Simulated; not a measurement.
# Al2V4Pd8, PBE: a self-consistent calculation at fixed positions

Program: an electronic-structure code (development build), plane waves with its own PAW datasets. The cell is a known structure type with other elements put in, then strained and with its atoms displaced. It was generated, and needn't be a real material.

## Input

Lengths are in Å, energies in eV and positions fractional. Keys for the starting density, mixing and convergence are left out.

```yaml
crystal:
  lattice:
    - [-0.075564, 4.704387, 4.633098]
    - [4.62248, -0.040858, 4.598392]
    - [4.623999, 4.671199, -0.042377]
  atoms:
    - { symbol: Al, position: [0.000883, 0.997769, 0.002905] }
    - { symbol: Al, position: [0.248503, 0.248184, 0.251835] }
    - { symbol: V, position: [0.622774, 0.620806, 0.629433] }
    - { symbol: V, position: [0.128671, 0.625224, 0.632093] }
    - { symbol: V, position: [0.62263, 0.625725, 0.12759] }
    - { symbol: V, position: [0.620142, 0.12949, 0.630335] }
    - { symbol: Pd, position: [0.373205, 0.38093, 0.369831] }
    - { symbol: Pd, position: [0.376196, 0.880844, 0.868529] }
    - { symbol: Pd, position: [0.376768, 0.377188, 0.866931] }
    - { symbol: Pd, position: [0.872432, 0.375967, 0.873591] }
    - { symbol: Pd, position: [0.87142, 0.376125, 0.378647] }
    - { symbol: Pd, position: [0.873669, 0.873922, 0.878785] }
    - { symbol: Pd, position: [0.380121, 0.868689, 0.370213] }
    - { symbol: Pd, position: [0.87261, 0.877406, 0.372961] }
kpoints:
  mp_grid: { grid: [4, 4, 4], shift: [0.5, 0.0, 0.5] }
magnetization:
  spin_polarized: false
scf:
  occupations: { method: gaussian, width: 0.0435 }
  lower_state_search: "off"
hamiltonian:
  pseudopotentials: { kind: paw }
  xc: pbe
basis:
  ecutwfc: 420
```

## Result

- Free energy: -68491.1933 eV per cell, -4892.2281 eV per atom (its zero depends on the PAW datasets)
- Energy extrapolated to zero smearing: -68491.1885 eV per cell
- Valence electrons: 202
- k-points at the start of the run: 32
- Spin: not polarised

Electrons near each atom are the smooth valence density's integral over a sphere (radii in Å: Al 1.40, V 1.40, Pd 1.40). The spheres may overlap, only waves up to 11 Å⁻¹ are summed, and the values aren't ionic charges.

| Atom | Electrons |
|---|---|
| Al 1 | 4.90 |
| Al 2 | 4.59 |
| V 3 | 13.09 |
| V 4 | 13.03 |
| V 5 | 13.09 |
| V 6 | 13.07 |
| Pd 7 | 17.83 |
| Pd 8 | 17.82 |
| Pd 9 | 17.92 |
| Pd 10 | 17.81 |
| Pd 11 | 17.83 |
| Pd 12 | 17.85 |
| Pd 13 | 17.86 |
| Pd 14 | 17.77 |

Long-wave Fourier components of the smooth valence density, as its integral over the cell times exp(-iG·r), in electrons:

| h k l | d, Å | Re | Im |
|---|---|---|---|
| 1 0 0 | 5.446 | -15.6 | 14.3 |
| 0 0 1 | 5.395 | -13.4 | 14.7 |
| 0 1 0 | 5.391 | -14.8 | 14.1 |
| 1 1 1 | 5.329 | -14.8 | -13.0 |
| 1 0 1 | 4.708 | 1.29 | -0.04 |
| 0 1 1 | 4.660 | 2.68 | 0.03 |
| 1 1 0 | 4.636 | 1.15 | 0.00 |
| 1 -1 0 | 3.338 | 1.62 | 0.64 |
| 1 0 -1 | 3.314 | 1.54 | 0.75 |
| 0 1 -1 | 3.306 | 1.47 | 0.74 |
| 2 1 1 | 3.300 | 1.54 | 1.43 |
| 1 1 2 | 3.286 | 1.43 | -1.38 |
| 1 2 1 | 3.260 | 1.48 | -1.79 |
| 2 0 1 | 2.848 | 12.1 | 11.3 |

This state isn't known to be the ground state.
